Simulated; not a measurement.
# Cd2Br6Cs2, PBE: a self-consistent calculation at fixed positions

Program: an electronic-structure code (development build), plane waves with its own PAW datasets. The cell is a slab in vacuum. It was generated, and needn't be a real material.

## Input

Lengths are in Å, energies in eV and positions fractional. Keys for the starting density, mixing and convergence are left out.

```yaml
crystal:
  lattice:
    - [6.66069, 0.0, 0.0]
    - [-3.35167, -8.085688, 0.0]
    - [0.0, 0.0, 11.27359]
  atoms:
    - { symbol: Cd, position: [0.931832, 0.977947, 0.000652] }
    - { symbol: Cd, position: [0.129794, 0.217179, 0.163378] }
    - { symbol: Br, position: [0.426969, 0.804308, 0.292482] }
    - { symbol: Br, position: [0.41427, 0.445324, 0.162878] }
    - { symbol: Br, position: [0.267241, 0.982189, 0.139887] }
    - { symbol: Br, position: [0.868711, 0.695938, 0.041982] }
    - { symbol: Br, position: [0.723071, 0.03031, 0.139532] }
    - { symbol: Br, position: [0.900053, 0.430027, 0.157035] }
    - { symbol: Cs, position: [0.896252, 0.801103, 0.297889] }
    - { symbol: Cs, position: [0.592694, 0.231354, 0.33482] }
kpoints:
  mp_grid: { grid: [3, 3, 1], shift: [0.5, 0.5, 0.0] }
magnetization:
  spin_polarized: false
scf:
  occupations: { method: fermi_dirac }
  lower_state_search: "off"
hamiltonian:
  pseudopotentials: { kind: paw }
  xc: pbe
basis:
  ecutwfc: 420
```

## Result

- Free energy: -44551.1929 eV per cell, -4455.1193 eV per atom (its zero depends on the PAW datasets)
- Energy extrapolated to zero smearing: -44551.1900 eV per cell
- Valence electrons: 100
- k-points at the start of the run: 5
- Spin: not polarised

Electrons near each atom are the smooth valence density's integral over a sphere (radii in Å: Cd 1.40, Br 1.40, Cs 1.40). The spheres may overlap, only waves up to 11 Å⁻¹ are summed, and the values aren't ionic charges.

| Atom | Electrons |
|---|---|
| Cd 1 | 19.06 |
| Cd 2 | 19.14 |
| Br 3 | 6.14 |
| Br 4 | 6.39 |
| Br 5 | 6.25 |
| Br 6 | 6.23 |
| Br 7 | 6.39 |
| Br 8 | 6.18 |
| Cs 9 | 6.78 |
| Cs 10 | 6.76 |

Long-wave Fourier components of the smooth valence density, as its integral over the cell times exp(-iG·r), in electrons:

| h k l | d, Å | Re | Im |
|---|---|---|---|
| 0 0 1 | 11.274 | 43.1 | -61.0 |
| 0 1 0 | 8.086 | 26.1 | -9.21 |
| 0 1 1 | 6.571 | 5.70 | -11.2 |
| 0 1 -1 | 6.571 | 29.8 | 3.04 |
| 1 -1 0 | 6.165 | 28.6 | 4.27 |
| 1 0 0 | 6.153 | 24.9 | 4.06 |
| 0 0 2 | 5.637 | -5.75 | -27.2 |
| 1 -1 1 | 5.409 | 28.9 | -1.61 |
| 1 -1 -1 | 5.409 | 23.5 | 15.8 |
| 1 0 1 | 5.401 | 21.7 | -2.63 |
| 1 0 -1 | 5.401 | 32.4 | 7.92 |
| 0 1 2 | 4.624 | -4.15 | 8.57 |
| 0 1 -2 | 4.624 | 29.0 | 11.1 |
| 1 -2 0 | 4.196 | 6.27 | 11.4 |

This state isn't known to be the ground state.
